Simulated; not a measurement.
# Pd4Sb8, r2SCAN: a self-consistent calculation at fixed positions

Program: an electronic-structure code (development build), plane waves with its own PAW datasets. The cell matches entry 5910112 of the Crystallography Open Database, at 1.045 times its volume per atom.

## Input

Lengths are in Å, energies in eV and positions fractional. Keys for the starting density, mixing and convergence are left out.

```yaml
crystal:
  lattice:
    - [6.52499597, 0.0, 0.0]
    - [0.0, 6.52499597, 0.0]
    - [0.0, 0.0, 6.52499597]
  atoms:
    - { symbol: Pd, position: [0.0, 0.0, 0.0] }
    - { symbol: Pd, position: [0.5, 0.0, 0.5] }
    - { symbol: Pd, position: [0.5, 0.5, 0.0] }
    - { symbol: Pd, position: [0.0, 0.5, 0.5] }
    - { symbol: Sb, position: [0.384, 0.384, 0.384] }
    - { symbol: Sb, position: [0.116, 0.616, 0.884] }
    - { symbol: Sb, position: [0.884, 0.116, 0.616] }
    - { symbol: Sb, position: [0.616, 0.884, 0.116] }
    - { symbol: Sb, position: [0.616, 0.616, 0.616] }
    - { symbol: Sb, position: [0.884, 0.384, 0.116] }
    - { symbol: Sb, position: [0.116, 0.884, 0.384] }
    - { symbol: Sb, position: [0.384, 0.116, 0.884] }
kpoints:
  mp_grid: { grid: [3, 3, 3], shift: [0.0, 0.0, 0.0] }
magnetization:
  spin_polarized: false
scf:
  occupations: { method: fermi_dirac }
  lower_state_search: "off"
hamiltonian:
  pseudopotentials: { kind: paw }
  xc: r2scan
basis:
  ecutwfc: 500
```

## Result

- Free energy: -79939.3547 eV per cell, -6661.6129 eV per atom (its zero depends on the PAW datasets)
- Energy extrapolated to zero smearing: -79939.2697 eV per cell
- Valence electrons: 192
- k-points at the start of the run: 4
- Spin: not polarised

Electrons near each atom are the smooth valence density's integral over a sphere (radii in Å: Pd 1.40, Sb 1.40). The spheres may overlap, only waves up to 11 Å⁻¹ are summed, and the values aren't ionic charges.

| Atom | Electrons |
|---|---|
| Pd 1 | 17.44 |
| Pd 2 | 17.44 |
| Pd 3 | 17.44 |
| Pd 4 | 17.44 |
| Sb 5 | 13.18 |
| Sb 6 | 13.18 |
| Sb 7 | 13.18 |
| Sb 8 | 13.18 |
| Sb 9 | 13.18 |
| Sb 10 | 13.18 |
| Sb 11 | 13.18 |
| Sb 12 | 13.18 |

Long-wave Fourier components of the smooth valence density, as its integral over the cell times exp(-iG·r), in electrons:

| h k l | d, Å | Re | Im |
|---|---|---|---|
| 1 1 1 | 3.767 | 19.5 | 0.00 |
| 1 1 -1 | 3.767 | 19.5 | 0.00 |
| 1 -1 1 | 3.767 | 19.5 | 0.00 |
| 1 -1 -1 | 3.767 | 19.5 | 0.00 |
| 0 0 2 | 3.263 | 58.2 | 0.00 |
| 0 2 0 | 3.263 | 58.2 | 0.00 |
| 2 0 0 | 3.263 | 58.2 | 0.00 |
| 0 2 1 | 2.918 | 45.8 | 0.00 |
| 0 2 -1 | 2.918 | -45.8 | 0.00 |
| 1 0 2 | 2.918 | 45.8 | 0.00 |
| 1 0 -2 | 2.918 | -45.8 | 0.00 |
| 2 1 0 | 2.918 | 45.8 | 0.00 |
| 2 -1 0 | 2.918 | -45.8 | 0.00 |
| 1 1 2 | 2.664 | -31.5 | 0.00 |

This state isn't known to be the ground state.
